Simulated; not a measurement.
# CaTiO3, r2SCAN: a self-consistent calculation at fixed positions

Program: an electronic-structure code (development build), plane waves with its own PAW datasets. The cell matches entry 1567490 of the Crystallography Open Database, at 1.045 times its volume per atom.

## Input

Lengths are in Å, energies in eV and positions fractional. Keys for the starting density, mixing and convergence are left out.

```yaml
crystal:
  lattice:
    - [3.95420096, 0.0, 0.0]
    - [0.0, 3.95420096, 0.0]
    - [0.0, 0.0, 3.95420096]
  atoms:
    - { symbol: Ca, position: [0.0, 0.0, 0.0] }
    - { symbol: Ti, position: [0.5, 0.5, 0.5] }
    - { symbol: O, position: [0.0, 0.5, 0.5] }
    - { symbol: O, position: [0.5, 0.0, 0.5] }
    - { symbol: O, position: [0.5, 0.5, 0.0] }
kpoints:
  mp_grid: { grid: [5, 5, 5], shift: [0.0, 0.0, 0.0] }
magnetization:
  spin_polarized: false
scf:
  occupations: { method: fermi_dirac }
  lower_state_search: "off"
hamiltonian:
  pseudopotentials: { kind: paw }
  xc: r2scan
basis:
  ecutwfc: 500
```

## Result

- Free energy: -6040.7098 eV per cell, -1208.1420 eV per atom (its zero depends on the PAW datasets)
- Energy extrapolated to zero smearing: -6040.7098 eV per cell
- Valence electrons: 40
- k-points at the start of the run: 10
- Spin: not polarised

Electrons near each atom are the smooth valence density's integral over a sphere (radii in Å: Ca 1.40, Ti 1.40, O 0.95). The spheres may overlap, only waves up to 11 Å⁻¹ are summed, and the values aren't ionic charges.

| Atom | Electrons |
|---|---|
| Ca 1 | 8.26 |
| Ti 2 | 11.78 |
| O 3 | 5.73 |
| O 4 | 5.73 |
| O 5 | 5.73 |

Long-wave Fourier components of the smooth valence density, as its integral over the cell times exp(-iG·r), in electrons:

| h k l | d, Å | Re | Im |
|---|---|---|---|
| 0 0 1 | 3.954 | -6.97 | 0.00 |
| 0 1 0 | 3.954 | -6.97 | 0.00 |
| 1 0 0 | 3.954 | -6.97 | 0.00 |
| 0 1 1 | 2.796 | 7.61 | 0.00 |
| 0 1 -1 | 2.796 | 7.61 | 0.00 |
| 1 0 1 | 2.796 | 7.61 | 0.00 |
| 1 0 -1 | 2.796 | 7.61 | 0.00 |
| 1 1 0 | 2.796 | 7.61 | 0.00 |
| 1 -1 0 | 2.796 | 7.61 | 0.00 |
| 1 1 1 | 2.283 | 9.50 | 0.00 |
| 1 1 -1 | 2.283 | 9.50 | 0.00 |
| 1 -1 1 | 2.283 | 9.50 | 0.00 |
| 1 -1 -1 | 2.283 | 9.50 | 0.00 |
| 0 0 2 | 1.977 | 17.2 | 0.00 |

This state isn't known to be the ground state.
